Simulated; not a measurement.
# Li4O8Cl4, r2SCAN: a self-consistent calculation at fixed positions

Program: an electronic-structure code (development build), plane waves with its own PAW datasets. The cell is a crystal's, with a point defect. It was generated, and needn't be a real material.

## Input

Lengths are in Å, energies in eV and positions fractional. Keys for the starting density, mixing and convergence are left out.

```yaml
crystal:
  lattice:
    - [4.675782, -0.006612, -0.020581]
    - [-0.006612, 4.656749, 0.047974]
    - [-0.044881, 0.104618, 10.282593]
  atoms:
    - { symbol: Li, position: [0.244083, 0.753783, 0.250183] }
    - { symbol: Li, position: [0.736419, 0.252594, 0.748851] }
    - { symbol: Li, position: [0.744529, 0.244733, 0.251343] }
    - { symbol: Li, position: [0.253962, 0.752655, 0.751469] }
    - { symbol: O, position: [0.754801, 0.762958, 0.07109] }
    - { symbol: Cl, position: [0.751431, 0.7362, 0.569607] }
    - { symbol: Cl, position: [0.256919, 0.249669, 0.431705] }
    - { symbol: Cl, position: [0.248007, 0.23755, 0.925279] }
    - { symbol: O, position: [0.564557, 0.563999, 0.163617] }
    - { symbol: O, position: [0.953631, 0.546484, 0.657698] }
    - { symbol: O, position: [0.93987, 0.957215, 0.15153] }
    - { symbol: O, position: [0.561159, 0.943545, 0.654439] }
    - { symbol: O, position: [0.059888, 0.449476, 0.340623] }
    - { symbol: Cl, position: [0.44642, 0.463038, 0.838634] }
    - { symbol: O, position: [0.434426, 0.061693, 0.346042] }
    - { symbol: O, position: [0.058409, 0.067597, 0.845512] }
kpoints:
  mp_grid: { grid: [4, 4, 2], shift: [0.0, 0.5, 0.0] }
magnetization:
  spin_polarized: false
scf:
  occupations: { method: fermi_dirac }
  lower_state_search: "off"
hamiltonian:
  pseudopotentials: { kind: paw }
  xc: r2scan
total_charge: -1
basis:
  ecutwfc: 500
```

## Result

- Free energy: -9681.4058 eV per cell, -605.0879 eV per atom (its zero depends on the PAW datasets)
- Energy extrapolated to zero smearing: -9681.3438 eV per cell
- Valence electrons: 89
- k-points at the start of the run: 16
- Spin: not polarised

Electrons near each atom are the smooth valence density's integral over a sphere (radii in Å: Li 1.40, O 0.95, Cl 1.28). The spheres may overlap, only waves up to 11 Å⁻¹ are summed, and the values aren't ionic charges.

| Atom | Electrons |
|---|---|
| Li 1 | 3.71 |
| Li 2 | 4.13 |
| Li 3 | 3.73 |
| Li 4 | 4.26 |
| O 5 | 5.54 |
| Cl 6 | 7.39 |
| Cl 7 | 7.57 |
| Cl 8 | 8.16 |
| O 9 | 5.57 |
| O 10 | 5.86 |
| O 11 | 5.63 |
| O 12 | 5.82 |
| O 13 | 5.80 |
| Cl 14 | 7.21 |
| O 15 | 5.92 |
| O 16 | 6.05 |

Long-wave Fourier components of the smooth valence density, as its integral over the cell times exp(-iG·r), in electrons:

| h k l | d, Å | Re | Im |
|---|---|---|---|
| 0 0 1 | 10.281 | -0.49 | 0.84 |
| 0 0 2 | 5.140 | -13.3 | -0.26 |
| 1 0 0 | 4.676 | 0.20 | 0.17 |
| 0 1 0 | 4.656 | 0.32 | 0.09 |
| 0 1 1 | 4.274 | 1.86 | 0.35 |
| 1 0 -1 | 4.270 | 0.58 | 0.80 |
| 1 0 1 | 4.242 | 1.56 | 1.04 |
| 0 1 -1 | 4.209 | 1.29 | 0.95 |
| 0 1 2 | 3.486 | 25.3 | 0.74 |
| 1 0 -2 | 3.474 | -24.7 | 0.41 |
| 1 0 2 | 3.444 | 25.3 | 0.61 |
| 0 0 3 | 3.427 | 0.34 | -0.70 |
| 0 1 -2 | 3.416 | -22.3 | 0.12 |
| 1 -1 0 | 3.304 | 11.3 | 0.57 |

This state isn't known to be the ground state.
